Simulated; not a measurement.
# CuOCs3, PBE0: a self-consistent calculation at fixed positions

Program: an electronic-structure code (development build), plane waves with its own PAW datasets. The cell is a known structure type with other elements put in, at an estimated volume. It was generated, and needn't be a real material.

## Input

Lengths are in Å, energies in eV and positions fractional. Keys for the starting density, mixing and convergence are left out.

```yaml
crystal:
  lattice:
    - [5.56114054, 0.0, 0.0]
    - [0.0, 5.56114054, 0.0]
    - [0.0, 0.0, 5.56114054]
  atoms:
    - { symbol: Cu, position: [0.0, 0.0, 0.0], spin: 1.0 }
    - { symbol: O, position: [0.5, 0.5, 0.5] }
    - { symbol: Cs, position: [0.5, 0.5, 0.0] }
    - { symbol: Cs, position: [0.0, 0.5, 0.5] }
    - { symbol: Cs, position: [0.5, 0.0, 0.5] }
kpoints:
  mp_grid: { grid: [2, 2, 2], shift: [0, 0, 0] }
magnetization:
  spin_polarized: true
scf:
  occupations: { method: fermi_dirac }
hamiltonian:
  pseudopotentials: { kind: paw }
  xc: pbe0
basis:
  ecutwfc: 420
```

## Result

The hybrid ran on the mesh above. Its free energy and density were then corrected to a 3×3×3 mesh, by adding the change that a PBE run showed between the two meshes.

- Free energy: -24214.6319 eV per cell, -4842.9264 eV per atom (its zero depends on the PAW datasets)
- Valence electrons: 52
- k-points at the start of the run: 4
- Spin: collinear, with every site's spin moment under 0.01 μB

Electrons near each atom are the smooth valence density's integral over a sphere (radii in Å: Cu 1.40, O 0.95, Cs 1.40). The spheres may overlap, only waves up to 11 Å⁻¹ are summed, and the values aren't ionic charges.

| Atom | Electrons |
|---|---|
| Cu 1 | 18.19 |
| O 2 | 5.65 |
| Cs 3 | 6.71 |
| Cs 4 | 6.71 |
| Cs 5 | 6.71 |

Long-wave Fourier components of the smooth valence density, as its integral over the cell times exp(-iG·r), in electrons:

| h k l | d, Å | Re | Im |
|---|---|---|---|
| 0 0 1 | 5.561 | 5.15 | 0.00 |
| 0 1 0 | 5.561 | 5.15 | 0.00 |
| 1 0 0 | 5.561 | 5.15 | 0.00 |
| 0 1 1 | 3.932 | 17.2 | 0.00 |
| 0 1 -1 | 3.932 | 17.2 | 0.00 |
| 1 0 1 | 3.932 | 17.2 | 0.00 |
| 1 0 -1 | 3.932 | 17.2 | 0.00 |
| 1 1 0 | 3.932 | 17.2 | 0.00 |
| 1 -1 0 | 3.932 | 17.2 | 0.00 |
| 1 1 1 | 3.211 | 20.5 | 0.00 |
| 1 1 -1 | 3.211 | 20.5 | 0.00 |
| 1 -1 1 | 3.211 | 20.5 | 0.00 |
| 1 -1 -1 | 3.211 | 20.5 | 0.00 |
| 0 0 2 | 2.781 | 26.1 | 0.00 |

This state isn't known to be the ground state.
